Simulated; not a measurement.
# B2Co3Hf, a composed functional: a self-consistent calculation at fixed positions

Program: an electronic-structure code (development build), plane waves with its own PAW datasets. The cell matches entry 1511014 of the Crystallography Open Database, at 0.978 times its volume per atom.

## Input

Lengths are in Å, energies in eV and positions fractional. Keys for the starting density, mixing and convergence are left out.

```yaml
crystal:
  lattice:
    - [2.402407, 4.161089, 0.0]
    - [-2.402407, 4.161089, 0.0]
    - [0.0, 0.0, 3.013929]
  atoms:
    - { symbol: B, position: [0.3333, 0.3334, 0.0] }
    - { symbol: B, position: [0.6666, 0.6667, 0.0] }
    - { symbol: Co, position: [0.5, 0.5, 0.5], spin: 3.0 }
    - { symbol: Co, position: [0.5, 0.0, 0.5], spin: 3.0 }
    - { symbol: Co, position: [0.0, 0.5, 0.5], spin: 3.0 }
    - { symbol: Hf, position: [0.0, 0.0, 0.0] }
kpoints:
  mp_grid: { grid: [3, 3, 4], shift: [0, 0, 0] }
magnetization:
  spin_polarized: true
scf:
  occupations: { method: fermi_dirac }
hamiltonian:
  pseudopotentials: { kind: paw }
  xc: { exchange: pbesol, correlation: pbesol, exx: { coeff: 0.083 } }
basis:
  ecutwfc: 420
```

## Result

The hybrid ran on the mesh above. Its free energy and density were then corrected to a 4×4×6 mesh, by adding the change that a PBEsol run showed between the two meshes.

- Free energy: -31204.5607 eV per cell, -5200.7601 eV per atom (its zero depends on the PAW datasets)
- Valence electrons: 83
- k-points at the start of the run: 12
- Spin: collinear, with every site's spin moment under 0.01 μB

Electrons near each atom are the smooth valence density's integral over a sphere (radii in Å: B 1.15, Co 1.39, Hf 1.40). The spheres may overlap, only waves up to 11 Å⁻¹ are summed, and the values aren't ionic charges.

| Atom | Electrons |
|---|---|
| B 1 | 3.19 |
| B 2 | 3.19 |
| Co 3 | 17.67 |
| Co 4 | 17.67 |
| Co 5 | 17.67 |
| Hf 6 | 23.99 |

Long-wave Fourier components of the smooth valence density, as its integral over the cell times exp(-iG·r), in electrons:

| h k l | d, Å | Re | Im |
|---|---|---|---|
| 0 1 0 | 4.161 | 4.23 | 0.00 |
| 1 0 0 | 4.161 | 4.23 | 0.00 |
| 1 1 0 | 4.161 | 4.23 | 0.00 |
| 0 0 1 | 3.014 | -17.9 | 0.00 |
| 0 1 1 | 2.441 | 25.0 | 0.00 |
| 0 1 -1 | 2.441 | 25.0 | 0.00 |
| 1 0 1 | 2.441 | 25.0 | 0.00 |
| 1 0 -1 | 2.441 | 25.0 | 0.00 |
| 1 1 1 | 2.441 | 25.0 | 0.00 |
| 1 1 -1 | 2.441 | 25.0 | 0.00 |
| 1 -1 0 | 2.402 | 5.25 | 0.00 |
| 1 2 0 | 2.402 | 5.25 | 0.00 |
| 2 1 0 | 2.402 | 5.25 | 0.00 |
| 0 2 0 | 2.080 | 41.6 | 0.00 |

This state isn't known to be the ground state.
